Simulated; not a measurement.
# V2Te2, r2SCAN: a self-consistent calculation at fixed positions

Program: an electronic-structure code (development build), plane waves with its own PAW datasets. The cell matches entry 9008924 of the Crystallography Open Database, at 1.006 times its volume per atom.

## Input

Lengths are in Å, energies in eV and positions fractional. Keys for the starting density, mixing and convergence are left out.

```yaml
crystal:
  lattice:
    - [1.974911, 3.420643, 0.0]
    - [-1.974911, 3.420643, 0.0]
    - [0.0, 0.0, 6.138154]
  atoms:
    - { symbol: V, position: [0.0, 0.0, 0.0] }
    - { symbol: V, position: [0.0, 0.0, 0.5] }
    - { symbol: Te, position: [0.33333, 0.33334, 0.25] }
    - { symbol: Te, position: [0.66666, 0.66667, 0.75] }
kpoints:
  mp_grid: { grid: [5, 5, 3], shift: [0.0, 0.0, 0.0] }
magnetization:
  spin_polarized: false
scf:
  occupations: { method: fermi_dirac }
  lower_state_search: "off"
hamiltonian:
  pseudopotentials: { kind: paw }
  xc: r2scan
basis:
  ecutwfc: 500
```

## Result

- Free energy: -19823.8089 eV per cell, -4955.9522 eV per atom (its zero depends on the PAW datasets)
- Energy extrapolated to zero smearing: -19823.6665 eV per cell
- Valence electrons: 58
- k-points at the start of the run: 10
- Spin: not polarised

Electrons near each atom are the smooth valence density's integral over a sphere (radii in Å: V 1.40, Te 1.40). The spheres may overlap, only waves up to 11 Å⁻¹ are summed, and the values aren't ionic charges.

| Atom | Electrons |
|---|---|
| V 1 | 12.10 |
| V 2 | 12.10 |
| Te 3 | 14.32 |
| Te 4 | 14.32 |

Long-wave Fourier components of the smooth valence density, as its integral over the cell times exp(-iG·r), in electrons:

| h k l | d, Å | Re | Im |
|---|---|---|---|
| 0 1 0 | 3.421 | 7.78 | 0.00 |
| 1 1 0 | 3.421 | 7.78 | 0.00 |
| 1 0 0 | 3.421 | 7.78 | 0.00 |
| 0 0 2 | 3.069 | -2.30 | 0.00 |
| 0 1 1 | 2.988 | -16.2 | 0.00 |
| 0 1 -1 | 2.988 | 16.2 | 0.00 |
| 1 1 1 | 2.988 | 16.2 | 0.00 |
| 1 1 -1 | 2.988 | -16.2 | 0.00 |
| 1 0 1 | 2.988 | -16.2 | 0.00 |
| 1 0 -1 | 2.988 | 16.2 | 0.00 |
| 0 1 2 | 2.284 | 20.2 | 0.00 |
| 0 1 -2 | 2.284 | 20.2 | 0.00 |
| 1 1 2 | 2.284 | 20.2 | 0.00 |
| 1 1 -2 | 2.284 | 20.2 | 0.00 |

This state isn't known to be the ground state.
